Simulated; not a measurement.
# Ag4O4Sn2, HSE06: a self-consistent calculation at fixed positions

Program: an electronic-structure code (development build), plane waves with its own PAW datasets. The cell is a known structure type with other elements put in, then strained and with its atoms displaced. It was generated, and needn't be a real material.

## Input

Lengths are in Å, energies in eV and positions fractional. Keys for the starting density, mixing and convergence are left out.

```yaml
crystal:
  lattice:
    - [2.850144, 4.112074, 3.179131]
    - [6.103028, 0.042157, -0.036952]
    - [-2.789736, 4.113737, -3.233607]
  atoms:
    - { symbol: Ag, position: [0.99478, 0.487629, 0.4839] }
    - { symbol: Ag, position: [0.01822, 0.99778, 0.497943] }
    - { symbol: O, position: [0.665252, 0.829963, 0.727855] }
    - { symbol: O, position: [0.259947, 0.629296, 0.140319] }
    - { symbol: O, position: [0.364152, 0.145155, 0.257789] }
    - { symbol: O, position: [0.766018, 0.356224, 0.840993] }
    - { symbol: Sn, position: [0.350363, 0.755473, 0.874513] }
    - { symbol: Sn, position: [0.617673, 0.257625, 0.135214] }
    - { symbol: Ag, position: [0.500991, 0.998739, 0.494067] }
    - { symbol: Ag, position: [0.993785, 0.471132, 0.975649] }
kpoints:
  mp_grid: { grid: [2, 3, 2], shift: [0, 0, 0] }
magnetization:
  spin_polarized: false
scf:
  occupations: { method: fermi_dirac }
hamiltonian:
  pseudopotentials: { kind: paw }
  xc: hse06
basis:
  ecutwfc: 420
```

## Result

The hybrid ran on the mesh above. Its free energy and density were then corrected to a 4×4×4 mesh, by adding the change that a PBE run showed between the two meshes.

- Free energy: -44693.9445 eV per cell, -4469.3944 eV per atom (its zero depends on the PAW datasets)
- Valence electrons: 128
- k-points at the start of the run: 8
- Spin: not polarised

Electrons near each atom are the smooth valence density's integral over a sphere (radii in Å: Ag 1.40, O 0.95, Sn 1.40). The spheres may overlap, only waves up to 11 Å⁻¹ are summed, and the values aren't ionic charges.

| Atom | Electrons |
|---|---|
| Ag 1 | 18.39 |
| Ag 2 | 18.25 |
| O 3 | 5.69 |
| O 4 | 5.68 |
| O 5 | 5.73 |
| O 6 | 5.78 |
| Sn 7 | 11.98 |
| Sn 8 | 12.05 |
| Ag 9 | 18.37 |
| Ag 10 | 18.52 |

Long-wave Fourier components of the smooth valence density, as its integral over the cell times exp(-iG·r), in electrons:

| h k l | d, Å | Re | Im |
|---|---|---|---|
| 0 0 1 | 5.106 | -12.1 | -0.08 |
| 1 0 0 | 5.042 | 11.5 | -1.43 |
| 1 1 0 | 4.923 | -18.1 | -6.12 |
| 0 1 -1 | 4.861 | -18.5 | -0.16 |
| 0 1 0 | 4.607 | -0.95 | -3.58 |
| 1 1 -1 | 4.263 | 0.16 | 0.45 |
| 1 0 1 | 4.112 | -14.2 | 3.56 |
| 1 0 -1 | 3.223 | -1.60 | -3.85 |
| 1 1 1 | 3.098 | 27.3 | 0.34 |
| 1 2 -1 | 3.042 | 2.53 | 3.89 |
| 1 -1 1 | 3.039 | -24.0 | 1.64 |
| 2 1 0 | 2.961 | -3.96 | -11.5 |
| 0 1 -2 | 2.958 | 5.44 | 2.82 |
| 0 1 1 | 2.788 | -40.4 | -2.54 |

This state isn't known to be the ground state.
